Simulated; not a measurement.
# Al4Si4Na4, PBE: a self-consistent calculation at fixed positions

Program: an electronic-structure code (development build), plane waves with its own PAW datasets. The cell is strained, with displaced atoms. It was generated, and needn't be a real material.

## Input

Lengths are in Å, energies in eV and positions fractional. Keys for the starting density, mixing and convergence are left out.

```yaml
crystal:
  lattice:
    - [8.270523, -0.057089, 0.02304]
    - [-0.028545, 4.147694, 0.037412]
    - [0.020558, 0.066763, 7.489662]
  atoms:
    - { symbol: Al, position: [0.377862, 0.242117, 0.993504] }
    - { symbol: Al, position: [0.860775, 0.237053, 0.000157] }
    - { symbol: Al, position: [0.118194, 0.736498, 0.00939] }
    - { symbol: Al, position: [0.605298, 0.762252, 0.998722] }
    - { symbol: Si, position: [0.122949, 0.236604, 0.216459] }
    - { symbol: Si, position: [0.636227, 0.256322, 0.219299] }
    - { symbol: Si, position: [0.37735, 0.769712, 0.769848] }
    - { symbol: Si, position: [0.884691, 0.74291, 0.785029] }
    - { symbol: Na, position: [0.12394, 0.258991, 0.611112] }
    - { symbol: Na, position: [0.644528, 0.25452, 0.620692] }
    - { symbol: Na, position: [0.365542, 0.724, 0.375509] }
    - { symbol: Na, position: [0.896899, 0.750258, 0.37768] }
kpoints:
  mp_grid: { grid: [2, 4, 3], shift: [0.5, 0.0, 0.0] }
magnetization:
  spin_polarized: false
scf:
  occupations: { method: fermi_dirac }
  lower_state_search: "off"
hamiltonian:
  pseudopotentials: { kind: paw }
  xc: pbe
basis:
  ecutwfc: 420
```

## Result

- Free energy: -10639.5363 eV per cell, -886.6280 eV per atom (its zero depends on the PAW datasets)
- Energy extrapolated to zero smearing: -10639.4933 eV per cell
- Valence electrons: 64
- k-points at the start of the run: 12
- Spin: not polarised

Electrons near each atom are the smooth valence density's integral over a sphere (radii in Å: Al 1.40, Si 1.40, Na 1.40). The spheres may overlap, only waves up to 11 Å⁻¹ are summed, and the values aren't ionic charges.

| Atom | Electrons |
|---|---|
| Al 1 | 2.04 |
| Al 2 | 2.10 |
| Al 3 | 2.06 |
| Al 4 | 2.07 |
| Si 5 | 3.28 |
| Si 6 | 3.25 |
| Si 7 | 3.22 |
| Si 8 | 3.24 |
| Na 9 | 8.28 |
| Na 10 | 8.26 |
| Na 11 | 8.27 |
| Na 12 | 8.28 |

Long-wave Fourier components of the smooth valence density, as the integral over the cell of the density times exp(-iG·r), in electrons:

| h k l | d, Å | Re | Im |
|---|---|---|---|
| 1 0 0 | 8.270 | 1.96 | -0.39 |
| 0 0 1 | 7.489 | -12.7 | -0.57 |
| 1 0 1 | 5.567 | -2.91 | 0.02 |
| 1 0 -1 | 5.535 | -0.22 | 1.36 |
| 0 1 0 | 4.147 | -1.38 | -0.10 |
| 2 0 0 | 4.135 | -0.23 | -0.10 |
| 0 0 2 | 3.744 | -1.01 | -0.10 |
| 1 -1 0 | 3.728 | -1.43 | 0.43 |
| 1 1 0 | 3.687 | 2.31 | 1.06 |
| 0 1 1 | 3.656 | 13.9 | 0.90 |
| 2 0 1 | 3.629 | 12.8 | -0.97 |
| 2 0 -1 | 3.611 | -11.6 | 1.88 |
| 0 1 -1 | 3.600 | -11.2 | -0.07 |
| 1 0 2 | 3.418 | 2.14 | -0.06 |

This state isn't known to be the ground state.
